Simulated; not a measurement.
# BaTi6S8, r2SCAN: a self-consistent calculation at fixed positions

Program: an electronic-structure code (development build), plane waves with its own PAW datasets. The cell is a known structure type with other elements put in, at an estimated volume. It was generated, and needn't be a real material.

## Input

Lengths are in Å, energies in eV and positions fractional. Keys for the starting density, mixing and convergence are left out.

```yaml
crystal:
  lattice:
    - [6.70345962, 0.0, 0.0]
    - [0.16822921, 6.70135076, 0.0]
    - [0.16822921, 0.16405316, 6.69934353]
  atoms:
    - { symbol: Ba, position: [0.0, 0.0, 0.0] }
    - { symbol: Ti, position: [0.23479, 0.56589, 0.41741] }
    - { symbol: Ti, position: [0.41741, 0.23479, 0.56589] }
    - { symbol: Ti, position: [0.56589, 0.41741, 0.23479] }
    - { symbol: Ti, position: [0.76521, 0.43411, 0.58259] }
    - { symbol: Ti, position: [0.58259, 0.76521, 0.43411] }
    - { symbol: Ti, position: [0.43411, 0.58259, 0.76521] }
    - { symbol: S, position: [0.1233, 0.3907, 0.7365] }
    - { symbol: S, position: [0.7365, 0.1233, 0.3907] }
    - { symbol: S, position: [0.3907, 0.7365, 0.1233] }
    - { symbol: S, position: [0.8767, 0.6093, 0.2635] }
    - { symbol: S, position: [0.2635, 0.8767, 0.6093] }
    - { symbol: S, position: [0.6093, 0.2635, 0.8767] }
    - { symbol: S, position: [0.2512, 0.2512, 0.2512] }
    - { symbol: S, position: [0.7488, 0.7488, 0.7488] }
kpoints:
  mp_grid: { grid: [3, 3, 3], shift: [0.0, 0.0, 0.0] }
magnetization:
  spin_polarized: false
scf:
  occupations: { method: fermi_dirac }
  lower_state_search: "off"
hamiltonian:
  pseudopotentials: { kind: paw }
  xc: r2scan
basis:
  ecutwfc: 500
```

## Result

- Free energy: -28259.4157 eV per cell, -1883.9610 eV per atom (its zero depends on the PAW datasets)
- Energy extrapolated to zero smearing: -28259.2060 eV per cell
- Valence electrons: 130
- k-points at the start of the run: 6
- Spin: not polarised

Electrons near each atom are the smooth valence density's integral over a sphere (radii in Å: Ba 1.40, Ti 1.40, S 1.32). The spheres may overlap, only waves up to 11 Å⁻¹ are summed, and the values aren't ionic charges.

| Atom | Electrons |
|---|---|
| Ba 1 | 7.35 |
| Ti 2 | 11.12 |
| Ti 3 | 11.12 |
| Ti 4 | 11.12 |
| Ti 5 | 11.12 |
| Ti 6 | 11.12 |
| Ti 7 | 11.12 |
| S 8 | 5.45 |
| S 9 | 5.45 |
| S 10 | 5.45 |
| S 11 | 5.45 |
| S 12 | 5.45 |
| S 13 | 5.45 |
| S 14 | 5.51 |
| S 15 | 5.51 |

Long-wave Fourier components of the smooth valence density, as its integral over the cell times exp(-iG·r), in electrons:

| h k l | d, Å | Re | Im |
|---|---|---|---|
| 0 0 1 | 6.699 | -29.8 | 0.00 |
| 0 1 0 | 6.699 | -29.8 | 0.00 |
| 1 0 0 | 6.699 | -29.8 | 0.00 |
| 0 1 1 | 4.796 | 14.4 | 0.00 |
| 1 0 1 | 4.796 | 14.4 | 0.00 |
| 1 1 0 | 4.796 | 14.4 | 0.00 |
| 0 1 -1 | 4.680 | 12.4 | 0.00 |
| 1 0 -1 | 4.680 | 12.4 | 0.00 |
| 1 -1 0 | 4.680 | 12.4 | 0.00 |
| 1 1 1 | 3.966 | 15.3 | 0.00 |
| 1 1 -1 | 3.837 | 7.66 | 0.00 |
| 1 -1 1 | 3.837 | 7.66 | 0.00 |
| 1 -1 -1 | 3.837 | 7.66 | 0.00 |
| 0 0 2 | 3.350 | -3.62 | 0.00 |

This state isn't known to be the ground state.
